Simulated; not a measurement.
# Yb2Cs2Se6Zn2, PBE: a self-consistent calculation at fixed positions

Program: an electronic-structure code (development build), plane waves with its own PAW datasets. The cell is a slab in vacuum. It was generated, and needn't be a real material.

## Input

Lengths are in Å, energies in eV and positions fractional. Keys for the starting density, mixing and convergence are left out.

```yaml
crystal:
  lattice:
    - [8.026091, 0.0, 0.0]
    - [0.995038, 11.391435, 0.0]
    - [0.0, 0.0, 11.145975]
  atoms:
    - { symbol: Yb, position: [0.07912, 0.106988, 0.311158] }
    - { symbol: Yb, position: [0.067265, 0.545637, 0.131954] }
    - { symbol: Cs, position: [0.58363, 0.83453, 0.296542] }
    - { symbol: Cs, position: [0.551574, 0.34952, 0.317316] }
    - { symbol: Se, position: [0.256196, 0.967806, 0.131055] }
    - { symbol: Se, position: [0.779747, 0.448818, 0.02491] }
    - { symbol: Se, position: [0.810374, 0.109334, 0.148748] }
    - { symbol: Se, position: [0.328555, 0.638536, 0.235601] }
    - { symbol: Se, position: [0.939069, 0.766348, 0.086196] }
    - { symbol: Se, position: [0.158336, 0.314682, 0.209814] }
    - { symbol: Zn, position: [0.143667, 0.818066, 0.195536] }
    - { symbol: Zn, position: [0.914858, 0.258715, 0.07802] }
kpoints:
  mp_grid: { grid: [3, 2, 1], shift: [0.5, 0.5, 0.0] }
magnetization:
  spin_polarized: false
scf:
  occupations: { method: fermi_dirac }
  lower_state_search: "off"
hamiltonian:
  pseudopotentials: { kind: paw }
  xc: pbe
basis:
  ecutwfc: 420
```

## Result

- Free energy: -78391.8547 eV per cell, -6532.6546 eV per atom (its zero depends on the PAW datasets)
- Energy extrapolated to zero smearing: -78391.6059 eV per cell
- Valence electrons: 186
- k-points at the start of the run: 3
- Spin: not polarised

Electrons near each atom are the smooth valence density's integral over a sphere (radii in Å: Yb 1.40, Cs 1.40, Se 1.40, Zn 1.40). The spheres may overlap, only waves up to 11 Å⁻¹ are summed, and the values aren't ionic charges.

| Atom | Electrons |
|---|---|
| Yb 1 | 22.02 |
| Yb 2 | 22.01 |
| Cs 3 | 6.69 |
| Cs 4 | 6.68 |
| Se 5 | 15.11 |
| Se 6 | 14.91 |
| Se 7 | 15.16 |
| Se 8 | 15.05 |
| Se 9 | 15.13 |
| Se 10 | 15.07 |
| Zn 11 | 11.81 |
| Zn 12 | 11.50 |

Long-wave Fourier components of the smooth valence density, as its integral over the cell times exp(-iG·r), in electrons:

| h k l | d, Å | Re | Im |
|---|---|---|---|
| 0 1 0 | 11.391 | -2.79 | -6.89 |
| 0 0 1 | 11.146 | 69.9 | -135 |
| 1 0 0 | 7.996 | 65.9 | -23.3 |
| 0 1 1 | 7.967 | -20.8 | -1.85 |
| 0 1 -1 | 7.967 | -13.5 | 13.1 |
| 1 1 0 | 6.830 | 20.5 | -19.7 |
| 1 0 1 | 6.497 | 3.65 | -32.3 |
| 1 0 -1 | 6.497 | 75.6 | 54.7 |
| 1 -1 0 | 6.292 | -14.7 | 6.16 |
| 1 1 1 | 5.824 | -10.1 | -17.6 |
| 1 1 -1 | 5.824 | 7.61 | 17.9 |
| 0 2 0 | 5.696 | 0.70 | -11.7 |
| 0 0 2 | 5.573 | -40.7 | -67.9 |
| 1 -1 1 | 5.479 | -14.9 | -11.7 |

This state isn't known to be the ground state.
